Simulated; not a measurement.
# Sn2Mn2Co4, r2SCAN: a self-consistent calculation at fixed positions

Program: an electronic-structure code (development build), plane waves with its own PAW datasets. The cell is strained, with displaced atoms. It was generated, and needn't be a real material.

## Input

Lengths are in Å, energies in eV and positions fractional. Keys for the starting density, mixing and convergence are left out.

```yaml
crystal:
  lattice:
    - [-2.942016, -0.076671, 2.874258]
    - [2.97045, 0.04367, 2.902692]
    - [0.120341, 5.891889, -0.033001]
  atoms:
    - { symbol: Sn, position: [0.013415, 0.969744, 0.494096] }
    - { symbol: Sn, position: [0.507446, 0.499108, 0.989015] }
    - { symbol: Mn, position: [0.979216, 0.997912, 0.006601] }
    - { symbol: Mn, position: [0.48327, 0.467859, 0.526648] }
    - { symbol: Co, position: [0.962132, 0.506103, 0.246525] }
    - { symbol: Co, position: [0.527478, 0.998838, 0.76359] }
    - { symbol: Co, position: [0.006739, 0.517153, 0.720857] }
    - { symbol: Co, position: [0.507939, 0.982457, 0.24384] }
kpoints:
  mp_grid: { grid: [5, 4, 3], shift: [0.5, 0.5, 0.0] }
magnetization:
  spin_polarized: false
scf:
  occupations: { method: fermi_dirac }
  lower_state_search: "off"
hamiltonian:
  pseudopotentials: { kind: paw }
  xc: r2scan
basis:
  ecutwfc: 500
```

## Result

- Free energy: -40406.0872 eV per cell, -5050.7609 eV per atom (its zero depends on the PAW datasets)
- Energy extrapolated to zero smearing: -40405.7486 eV per cell
- Valence electrons: 126
- k-points at the start of the run: 30
- Spin: not polarised

Electrons near each atom are the smooth valence density's integral over a sphere (radii in Å: Sn 1.40, Mn 1.40, Co 1.39). The spheres may overlap, only waves up to 11 Å⁻¹ are summed, and the values aren't ionic charges.

| Atom | Electrons |
|---|---|
| Sn 1 | 12.82 |
| Sn 2 | 12.80 |
| Mn 3 | 14.79 |
| Mn 4 | 14.82 |
| Co 5 | 17.07 |
| Co 6 | 17.16 |
| Co 7 | 17.19 |
| Co 8 | 17.02 |

Long-wave Fourier components of the smooth valence density, as the integral over the cell of the density times exp(-iG·r), in electrons:

| h k l | d, Å | Re | Im |
|---|---|---|---|
| 0 0 1 | 5.888 | -0.41 | 1.76 |
| 0 1 0 | 4.151 | 0.06 | 3.41 |
| 1 0 0 | 4.110 | -0.25 | 5.92 |
| 1 0 -1 | 3.430 | -2.09 | 7.15 |
| 0 1 1 | 3.426 | 8.88 | -2.52 |
| 0 1 -1 | 3.361 | 7.05 | 3.32 |
| 1 0 1 | 3.313 | 2.65 | 1.28 |
| 1 -1 0 | 2.954 | -13.0 | -2.42 |
| 0 0 2 | 2.944 | -13.2 | -6.48 |
| 1 1 0 | 2.888 | -13.6 | 5.81 |
| 1 -1 -1 | 2.685 | 3.38 | 2.72 |
| 1 1 -1 | 2.605 | 7.99 | -4.37 |
| 1 -1 1 | 2.598 | -1.72 | 5.16 |
| 1 1 1 | 2.581 | -6.12 | -1.14 |

This state isn't known to be the ground state. Spin polarisation was switched off, and a magnetic state may lie much lower.
